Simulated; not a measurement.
# MgCl4Tl2, r2SCAN0: a self-consistent calculation at fixed positions

Program: an electronic-structure code (development build), plane waves with its own PAW datasets. The cell is a known structure type with other elements put in, then strained and with its atoms displaced. It was generated, and needn't be a real material.

## Input

Lengths are in Å, energies in eV and positions fractional. Keys for the starting density, mixing and convergence are left out.

```yaml
crystal:
  lattice:
    - [7.467467, -0.021962, -0.10967]
    - [-0.021962, 7.322673, -0.077478]
    - [-0.06556, -0.046316, 4.40141]
  atoms:
    - { symbol: Mg, position: [0.014035, 0.955624, 0.995413] }
    - { symbol: Cl, position: [0.272192, 0.223063, 0.002701] }
    - { symbol: Cl, position: [0.762914, 0.211917, 0.982193] }
    - { symbol: Cl, position: [0.757243, 0.814184, 0.014844] }
    - { symbol: Cl, position: [0.228445, 0.783593, 0.942887] }
    - { symbol: Tl, position: [0.006541, 0.489734, 0.499843] }
    - { symbol: Tl, position: [0.469215, 0.012565, 0.465345] }
kpoints:
  mp_grid: { grid: [1, 2, 3], shift: [0, 0, 0] }
magnetization:
  spin_polarized: false
scf:
  occupations: { method: fermi_dirac }
hamiltonian:
  pseudopotentials: { kind: paw }
  xc: r2scan0
basis:
  ecutwfc: 500
```

## Result

The hybrid ran on the mesh above. Its free energy and density were then corrected to a 3×3×4 mesh, by adding the change that an r2SCAN run showed between the two meshes.

- Free energy: -29180.4689 eV per cell, -4168.6384 eV per atom (its zero depends on the PAW datasets)
- Valence electrons: 64
- k-points at the start of the run: 4
- Spin: not polarised

Electrons near each atom are the smooth valence density's integral over a sphere (radii in Å: Mg 1.40, Cl 1.28, Tl 1.40). The spheres may overlap, only waves up to 11 Å⁻¹ are summed, and the values aren't ionic charges.

| Atom | Electrons |
|---|---|
| Mg 1 | 9.38 |
| Cl 2 | 6.21 |
| Cl 3 | 6.20 |
| Cl 4 | 6.29 |
| Cl 5 | 6.33 |
| Tl 6 | 11.07 |
| Tl 7 | 11.12 |

Long-wave Fourier components of the smooth valence density, as its integral over the cell times exp(-iG·r), in electrons:

| h k l | d, Å | Re | Im |
|---|---|---|---|
| 1 0 0 | 7.465 | 9.88 | -3.24 |
| 0 1 0 | 7.321 | 15.0 | 0.41 |
| 1 -1 0 | 5.244 | -12.1 | -4.58 |
| 1 1 0 | 5.210 | -11.5 | 2.99 |
| 0 0 1 | 4.399 | 10.3 | 0.07 |
| 1 0 -1 | 3.840 | 6.96 | -0.68 |
| 0 1 -1 | 3.807 | 13.3 | 4.04 |
| 1 0 1 | 3.742 | 9.14 | 3.83 |
| 0 1 1 | 3.736 | 11.2 | 1.46 |
| 2 0 0 | 3.732 | 5.58 | 2.38 |
| 0 2 0 | 3.661 | 7.28 | 5.36 |
| 1 1 -1 | 3.422 | 23.0 | 0.25 |
| 1 -1 -1 | 3.380 | 22.2 | -0.97 |
| 1 -1 1 | 3.361 | 22.3 | -1.79 |

This state isn't known to be the ground state.
